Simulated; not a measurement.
# Se2In2, r2SCAN: a self-consistent calculation at fixed positions

Program: an electronic-structure code (development build), plane waves with its own PAW datasets. The cell is strained, with displaced atoms. It was generated, and needn't be a real material.

## Input

Lengths are in Å, energies in eV and positions fractional. Keys for the starting density, mixing and convergence are left out.

```yaml
crystal:
  lattice:
    - [1.936686, 3.381134, -0.00232]
    - [-1.965827, 3.397959, 0.020738]
    - [-0.038229, -2.237589, 8.597175]
  atoms:
    - { symbol: Se, position: [0.625808, 0.644462, 0.874414] }
    - { symbol: In, position: [0.919208, 0.002669, 0.027556] }
    - { symbol: Se, position: [0.792415, 0.908355, 0.488817] }
    - { symbol: In, position: [0.131808, 0.043797, 0.321466] }
kpoints:
  mp_grid: { grid: [5, 5, 2], shift: [0.0, 0.5, 0.0] }
magnetization:
  spin_polarized: false
scf:
  occupations: { method: fermi_dirac }
  lower_state_search: "off"
hamiltonian:
  pseudopotentials: { kind: paw }
  xc: r2scan
basis:
  ecutwfc: 500
```

## Result

- Free energy: -22181.3629 eV per cell, -5545.3407 eV per atom (its zero depends on the PAW datasets)
- Energy extrapolated to zero smearing: -22181.3629 eV per cell
- Valence electrons: 58
- k-points at the start of the run: 26
- Spin: not polarised

Electrons near each atom are the smooth valence density's integral over a sphere (radii in Å: Se 1.40, In 1.40). The spheres may overlap, only waves up to 11 Å⁻¹ are summed, and the values aren't ionic charges.

| Atom | Electrons |
|---|---|
| Se 1 | 15.16 |
| In 2 | 11.67 |
| Se 3 | 15.07 |
| In 4 | 11.60 |

Long-wave Fourier components of the smooth valence density, as its integral over the cell times exp(-iG·r), in electrons:

| h k l | d, Å | Re | Im |
|---|---|---|---|
| 0 0 1 | 8.603 | 2.09 | -3.07 |
| 0 0 2 | 4.301 | 15.9 | 19.1 |
| 0 1 0 | 3.371 | 18.9 | 13.2 |
| 1 1 -1 | 3.358 | 5.04 | -6.92 |
| 1 0 0 | 3.338 | 7.71 | 17.5 |
| 1 1 0 | 3.282 | 5.80 | -3.97 |
| 0 1 -1 | 3.273 | -1.99 | 15.3 |
| 1 0 -1 | 3.266 | 5.55 | 13.3 |
| 0 1 1 | 3.020 | -17.1 | -12.5 |
| 1 1 -2 | 2.994 | -14.9 | 19.4 |
| 1 0 1 | 2.978 | -12.9 | -10.4 |
| 0 0 3 | 2.868 | -4.58 | 3.17 |
| 1 1 1 | 2.840 | 9.98 | -16.1 |
| 1 0 -2 | 2.831 | 9.16 | 22.0 |

This state isn't known to be the ground state.
